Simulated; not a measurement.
# Au2Co2O4, r2SCAN +U: a self-consistent calculation at fixed positions

Program: an electronic-structure code (development build), plane waves with its own PAW datasets. The cell is a known structure type with other elements put in, at an estimated volume. It was generated, and needn't be a real material.

## Input

Lengths are in Å, energies in eV and positions fractional. Keys for the starting density, mixing and convergence are left out.

```yaml
crystal:
  lattice:
    - [0.71009134, -2.88011294, 0.0]
    - [0.71009134, -1.35251737, -2.5427852]
    - [10.97160922, 5.76022588, 0.0]
  atoms:
    - { symbol: Au, position: [0.0, 0.0, 0.0] }
    - { symbol: Au, position: [0.0, 0.0, 0.5] }
    - { symbol: Co, position: [0.0, 0.5, 0.25] }
    - { symbol: Co, position: [0.0, 0.5, 0.75] }
    - { symbol: O, position: [0.222, 0.889, 0.1665] }
    - { symbol: O, position: [0.222, 0.889, 0.6665] }
    - { symbol: O, position: [0.778, 0.111, 0.3335] }
    - { symbol: O, position: [0.778, 0.111, 0.8335] }
kpoints:
  mp_grid: { grid: [7, 7, 2], shift: [0.0, 0.0, 0.0] }
magnetization:
  spin_polarized: true
scf:
  occupations: { method: methfessel_paxton, width: 0.1758 }
hamiltonian:
  pseudopotentials: { kind: paw }
  xc: r2scan
  hubbard:
    projectors: all-electron-ortho-atomic
    sites: [{ species: Co, l: d, u_eff: 6.41 }]
total_charge: -2
basis:
  ecutwfc: 500
```

## Result

- Free energy: -38828.2521 eV per cell, -4853.5315 eV per atom (its zero depends on the PAW datasets)
- Energy extrapolated to zero smearing: -38828.2521 eV per cell
- Valence electrons: 98
- k-points at the start of the run: 50 (the crystal's symmetry wasn't imposed)
- Spin: collinear
- Total spin moment of the cell: about 0.0 μB

Electrons near each atom are the smooth valence density's integral over a sphere (radii in Å: Au 1.40, Co 1.39, O 0.95). The spheres may overlap, only waves up to 11 Å⁻¹ are summed, and the values aren't ionic charges. The spin moments are the program's own, from other spheres that don't overlap.

| Atom | Electrons | Spin moment, μB |
|---|---|---|
| Au 1 | 18.33 | 0.00 |
| Au 2 | 18.33 | 0.00 |
| Co 3 | 17.37 | -2.56 |
| Co 4 | 17.37 | 2.56 |
| O 5 | 5.91 | -0.10 |
| O 6 | 5.91 | 0.10 |
| O 7 | 5.91 | -0.10 |
| O 8 | 5.91 | 0.10 |

Long-wave Fourier components of the smooth valence density, as its integral over the cell times exp(-iG·r), in electrons:

| h k l | d, Å | Re | Im |
|---|---|---|---|
| 0 0 2 | 5.955 | -8.88 | 0.00 |
| 0 0 4 | 2.977 | 39.4 | 0.00 |
| 0 1 0 | 2.543 | 9.13 | 0.00 |
| 1 0 -2 | 2.543 | 9.03 | 0.00 |
| 1 1 0 | 2.543 | 9.13 | 0.00 |
| 0 1 2 | 2.469 | 44.2 | 0.00 |
| 1 0 0 | 2.469 | 44.3 | 0.00 |
| 1 1 -2 | 2.469 | 44.2 | 0.00 |
| 0 1 -2 | 2.227 | 24.5 | 0.00 |
| 1 0 -4 | 2.227 | 24.6 | 0.00 |
| 1 1 2 | 2.227 | 24.5 | 0.00 |
| 0 1 4 | 2.086 | -16.9 | 0.00 |
| 1 0 2 | 2.086 | -16.9 | 0.00 |
| 1 1 -4 | 2.086 | -16.9 | 0.00 |

This state isn't known to be the ground state.
